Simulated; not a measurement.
# Bi4La2PtAu, a composed functional: a self-consistent calculation at fixed positions

Program: an electronic-structure code (development build), plane waves with its own PAW datasets. The cell is a crystal's, with a point defect. It was generated, and needn't be a real material.

## Input

Lengths are in Å, energies in eV and positions fractional. Keys for the starting density, mixing and convergence are left out.

```yaml
crystal:
  lattice:
    - [4.563113, 0.001889, -0.000238]
    - [0.001889, 4.56331, -0.000708]
    - [-0.000511, -0.001521, 9.808479]
  atoms:
    - { symbol: Bi, position: [0.246004, 0.224079, 0.823937] }
    - { symbol: Bi, position: [0.793842, 0.774628, 0.190851] }
    - { symbol: La, position: [0.741517, 0.726533, 0.761001] }
    - { symbol: La, position: [0.243311, 0.272304, 0.24514] }
    - { symbol: Bi, position: [0.759548, 0.194186, 0.482511] }
    - { symbol: Bi, position: [0.279468, 0.800161, 0.483627] }
    - { symbol: Pt, position: [0.715977, 0.241941, 0.006534] }
    - { symbol: Au, position: [0.261868, 0.717697, 0.018597] }
kpoints:
  mp_grid: { grid: [4, 4, 2], shift: [0.0, 0.0, 0.5] }
magnetization:
  spin_polarized: false
scf:
  occupations: { method: gaussian, width: 0.0285 }
  lower_state_search: "off"
hamiltonian:
  pseudopotentials: { kind: paw }
  xc:
    exchange: { pbe: { weight: 1.0, kappa: 0.869, mu: 0.1071 } }
    correlation: { pbe: { weight: 1.0, beta: 0.0597 } }
basis:
  ecutwfc: 420
```

## Result

- Free energy: -86395.8751 eV per cell, -10799.4844 eV per atom (its zero depends on the PAW datasets)
- Energy extrapolated to zero smearing: -86395.8734 eV per cell
- Valence electrons: 119
- k-points at the start of the run: 16
- Spin: not polarised

Electrons near each atom are the smooth valence density's integral over a sphere (radii in Å: Bi 1.40, La 1.40, Pt 1.40, Au 1.40). The spheres may overlap, only waves up to 11 Å⁻¹ are summed, and the values aren't ionic charges.

| Atom | Electrons |
|---|---|
| Bi 1 | 12.95 |
| Bi 2 | 13.00 |
| La 3 | 8.21 |
| La 4 | 8.34 |
| Bi 5 | 12.97 |
| Bi 6 | 12.97 |
| Pt 7 | 16.93 |
| Au 8 | 17.90 |

Long-wave Fourier components of the smooth valence density, as its integral over the cell times exp(-iG·r), in electrons:

| h k l | d, Å | Re | Im |
|---|---|---|---|
| 0 0 1 | 9.809 | 19.6 | -6.33 |
| 0 0 2 | 4.904 | 22.7 | 1.97 |
| 0 1 0 | 4.563 | 6.43 | 0.63 |
| 1 0 0 | 4.563 | -2.35 | -1.49 |
| 0 1 -1 | 4.138 | -15.4 | 0.16 |
| 1 0 -1 | 4.138 | -6.84 | 0.67 |
| 1 0 1 | 4.137 | 3.71 | -4.60 |
| 0 1 1 | 4.137 | -0.12 | -0.69 |
| 0 1 -2 | 3.341 | -10.6 | -2.65 |
| 1 0 -2 | 3.341 | -16.0 | -0.31 |
| 1 0 2 | 3.341 | 3.24 | -2.79 |
| 0 1 2 | 3.340 | 17.1 | 1.24 |
| 0 0 3 | 3.269 | -10.4 | -8.75 |
| 1 1 0 | 3.228 | 14.3 | 4.48 |

This state isn't known to be the ground state.
